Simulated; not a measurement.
# Cs2SbAgCl6, a composed functional: a self-consistent calculation at fixed positions

Program: an electronic-structure code (development build), plane waves with its own PAW datasets. The cell is a slab in vacuum. It was generated, and needn't be a real material.

## Input

Lengths are in Å, energies in eV and positions fractional. Keys for the starting density, mixing and convergence are left out.

```yaml
crystal:
  lattice:
    - [7.305686, 0.0, 0.0]
    - [3.839625, -6.498023, 0.0]
    - [0.0, 0.0, 15.5556]
  atoms:
    - { symbol: Cs, position: [0.372944, 0.378526, 0.144484] }
    - { symbol: Cs, position: [0.032384, 0.057459, 0.347479] }
    - { symbol: Sb, position: [0.037178, 0.046274, 0.04995] }
    - { symbol: Ag, position: [0.704242, 0.714167, 0.239775] }
    - { symbol: Cl, position: [0.872944, 0.371367, 0.142161] }
    - { symbol: Cl, position: [0.539698, 0.553096, 0.348685] }
    - { symbol: Cl, position: [0.514378, 0.065513, 0.343024] }
    - { symbol: Cl, position: [0.859431, 0.886611, 0.140971] }
    - { symbol: Cl, position: [0.35701, 0.882468, 0.138725] }
    - { symbol: Cl, position: [0.039713, 0.559595, 0.34284] }
kpoints:
  mp_grid: { grid: [3, 3, 1], shift: [0.0, 0.5, 0.0] }
magnetization:
  spin_polarized: false
scf:
  occupations: { method: fermi_dirac, width: 0.0554 }
  lower_state_search: "off"
hamiltonian:
  pseudopotentials: { kind: paw }
  xc: { exchange: pbe, correlation: pbe }
basis:
  ecutwfc: 420
```

## Result

- Free energy: -31902.8622 eV per cell, -3190.2862 eV per atom (its zero depends on the PAW datasets)
- Energy extrapolated to zero smearing: -31902.8369 eV per cell
- Valence electrons: 94
- k-points at the start of the run: 5
- Spin: not polarised

Electrons near each atom are the smooth valence density's integral over a sphere (radii in Å: Cs 1.40, Sb 1.40, Ag 1.40, Cl 1.28). The spheres may overlap, only waves up to 11 Å⁻¹ are summed, and the values aren't ionic charges.

| Atom | Electrons |
|---|---|
| Cs 1 | 6.67 |
| Cs 2 | 6.67 |
| Sb 3 | 12.90 |
| Ag 4 | 17.84 |
| Cl 5 | 6.17 |
| Cl 6 | 6.11 |
| Cl 7 | 6.11 |
| Cl 8 | 6.16 |
| Cl 9 | 6.19 |
| Cl 10 | 6.11 |

Long-wave Fourier components of the smooth valence density, as its integral over the cell times exp(-iG·r), in electrons:

| h k l | d, Å | Re | Im |
|---|---|---|---|
| 0 0 1 | 15.556 | 16.5 | -69.9 |
| 0 0 2 | 7.778 | -21.9 | -10.9 |
| 0 1 0 | 6.498 | 8.86 | 11.5 |
| 1 1 0 | 6.446 | -2.93 | -14.5 |
| 1 0 0 | 6.290 | 7.56 | 12.1 |
| 0 1 1 | 5.996 | 25.3 | -2.68 |
| 0 1 -1 | 5.996 | -2.59 | -2.37 |
| 1 1 1 | 5.955 | -0.41 | 4.82 |
| 1 1 -1 | 5.955 | 19.0 | -16.7 |
| 1 0 1 | 5.831 | 25.2 | -0.59 |
| 1 0 -1 | 5.831 | -3.09 | -2.52 |
| 0 0 3 | 5.185 | 6.31 | -9.40 |
| 0 1 2 | 4.987 | 12.7 | -24.0 |
| 0 1 -2 | 4.987 | 13.1 | -11.0 |

This state isn't known to be the ground state.
